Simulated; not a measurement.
# Ni4N2, RPBE with spin-orbit coupling: a self-consistent calculation at fixed positions

Program: an electronic-structure code (development build), plane waves with its own PAW datasets. The cell is a known structure type with other elements put in, then strained and with its atoms displaced. It was generated, and needn't be a real material.

## Input

Lengths are in Å, energies in eV and positions fractional. Keys for the starting density, mixing and convergence are left out.

```yaml
crystal:
  lattice:
    - [2.837277, -0.014453, -0.023147]
    - [-0.023328, 4.630773, 0.100186]
    - [-0.035241, 0.094502, 4.418361]
  atoms:
    - { symbol: Ni, position: [0.013523, 0.291381, 0.262861], spin: 2, spin_axis: [-0.00797, 0.02138, 0.99974] }
    - { symbol: Ni, position: [0.473334, 0.201827, 0.740868], spin: 2, spin_axis: [-0.00797, 0.02138, 0.99974] }
    - { symbol: Ni, position: [0.968236, 0.694079, 0.766749], spin: 2, spin_axis: [-0.00797, 0.02138, 0.99974] }
    - { symbol: Ni, position: [0.469138, 0.83786, 0.262738], spin: 2, spin_axis: [-0.00797, 0.02138, 0.99974] }
    - { symbol: "N", position: [0.993795, 0.013564, 0.049959] }
    - { symbol: "N", position: [0.56187, 0.494825, 0.521191] }
kpoints:
  mp_grid: { grid: [6, 4, 4], shift: [0.0, 0.0, 0.5] }
magnetization:
  noncollinear: true
  spin_orbit: true
scf:
  occupations: { method: fermi_dirac }
hamiltonian:
  pseudopotentials: { kind: paw_fr }
  xc: rpbe
basis:
  ecutwfc: 420
```

## Result

- Free energy: -24148.5400 eV per cell, -4024.7567 eV per atom (its zero depends on the PAW datasets)
- Energy extrapolated to zero smearing: -24148.4440 eV per cell
- Valence electrons: 82
- k-points at the start of the run: 96
- Spin: spinor wavefunctions, with every site's spin moment under 0.01 μB

Electrons near each atom are the smooth valence density's integral over a sphere (radii in Å: Ni 1.38, N 1.02). The spheres may overlap, only waves up to 11 Å⁻¹ are summed, and the values aren't ionic charges.

| Atom | Electrons |
|---|---|
| Ni 1 | 18.65 |
| Ni 2 | 18.45 |
| Ni 3 | 18.05 |
| Ni 4 | 18.42 |
| N 5 | 5.27 |
| N 6 | 5.17 |

Long-wave Fourier components of the smooth valence density, as its integral over the cell times exp(-iG·r), in electrons:

| h k l | d, Å | Re | Im |
|---|---|---|---|
| 0 1 0 | 4.627 | 3.48 | -2.56 |
| 0 0 1 | 4.415 | -1.95 | -0.72 |
| 0 1 1 | 3.265 | 4.24 | -3.83 |
| 0 1 -1 | 3.128 | 6.90 | 7.96 |
| 1 0 0 | 2.837 | 0.35 | -1.90 |
| 1 -1 0 | 2.429 | -8.51 | -3.93 |
| 1 1 0 | 2.408 | -14.7 | -2.69 |
| 1 0 -1 | 2.404 | 10.7 | 1.14 |
| 1 0 1 | 2.370 | 3.02 | -1.64 |
| 0 2 0 | 2.314 | -28.9 | 1.75 |
| 0 0 2 | 2.207 | -40.4 | 2.55 |
| 1 -1 -1 | 2.161 | -40.5 | -6.69 |
| 1 1 1 | 2.122 | -39.3 | -0.85 |
| 1 1 -1 | 2.106 | 39.7 | 6.29 |

This state isn't known to be the ground state.
